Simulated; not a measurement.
# RuSr2H6, r2SCAN: a self-consistent calculation at fixed positions

Program: an electronic-structure code (development build), plane waves with its own PAW datasets. The cell is a slab in vacuum. It was generated, and needn't be a real material.

## Input

Lengths are in Å, energies in eV and positions fractional. Keys for the starting density, mixing and convergence are left out.

```yaml
crystal:
  lattice:
    - [5.360233, 0.0, 0.0]
    - [2.762027, -4.591066, 0.0]
    - [0.0, 0.0, 20.22604343]
  atoms:
    - { symbol: Ru, position: [0.241083, 0.359381, 0.57974974] }
    - { symbol: Sr, position: [0.246727, 0.323892, 0.43399131] }
    - { symbol: Sr, position: [0.880602, 0.011791, 0.53775194] }
    - { symbol: H, position: [0.47088, 0.397346, 0.55072078] }
    - { symbol: H, position: [0.195842, 0.865924, 0.43766747] }
    - { symbol: H, position: [0.761604, 0.829954, 0.42481527] }
    - { symbol: H, position: [0.010232, 0.468217, 0.54220769] }
    - { symbol: H, position: [0.845764, 0.253754, 0.42025026] }
    - { symbol: H, position: [0.489313, 0.983783, 0.55075939] }
kpoints:
  mp_grid: { grid: [4, 4, 1], shift: [0.5, 0.5, 0.0] }
magnetization:
  spin_polarized: false
scf:
  occupations: { method: fermi_dirac }
  lower_state_search: "off"
hamiltonian:
  pseudopotentials: { kind: paw }
  xc: r2scan
efield:
  axis: 3
  dipole_correction: true
  amplitude: -0.032
basis:
  ecutwfc: 500
```

## Result

- Free energy: -13092.2486 eV per cell, -1454.6943 eV per atom (its zero depends on the PAW datasets)
- Energy extrapolated to zero smearing: -13092.1611 eV per cell
- Valence electrons: 42
- k-points at the start of the run: 8
- Spin: not polarised

Electrons near each atom are the smooth valence density's integral over a sphere (radii in Å: Ru 1.40, Sr 1.40, H 0.66). The spheres may overlap, only waves up to 11 Å⁻¹ are summed, and the values aren't ionic charges.

| Atom | Electrons |
|---|---|
| Ru 1 | 15.77 |
| Sr 2 | 8.01 |
| Sr 3 | 8.09 |
| H 4 | 0.84 |
| H 5 | 0.57 |
| H 6 | 0.59 |
| H 7 | 1.04 |
| H 8 | 0.57 |
| H 9 | 0.63 |

Long-wave Fourier components of the smooth valence density, as its integral over the cell times exp(-iG·r), in electrons:

| h k l | d, Å | Re | Im |
|---|---|---|---|
| 0 0 1 | 20.226 | -37.9 | 5.47 |
| 0 0 2 | 10.113 | 26.9 | -9.46 |
| 0 0 3 | 6.742 | -12.4 | 11.1 |
| 0 0 4 | 5.056 | -1.48 | -10.4 |
| 1 1 0 | 4.665 | -11.5 | 14.7 |
| 1 0 0 | 4.593 | 5.69 | -14.3 |
| 0 1 0 | 4.591 | -3.98 | -16.1 |
| 1 1 1 | 4.546 | 6.10 | -15.3 |
| 1 1 -1 | 4.546 | 13.6 | -11.2 |
| 1 0 1 | 4.479 | -2.29 | 12.9 |
| 1 0 -1 | 4.479 | -8.41 | 11.7 |
| 0 1 1 | 4.477 | 5.82 | 12.5 |
| 0 1 -1 | 4.477 | 0.17 | 16.1 |
| 1 1 2 | 4.236 | 1.17 | 12.6 |

This state isn't known to be the ground state.
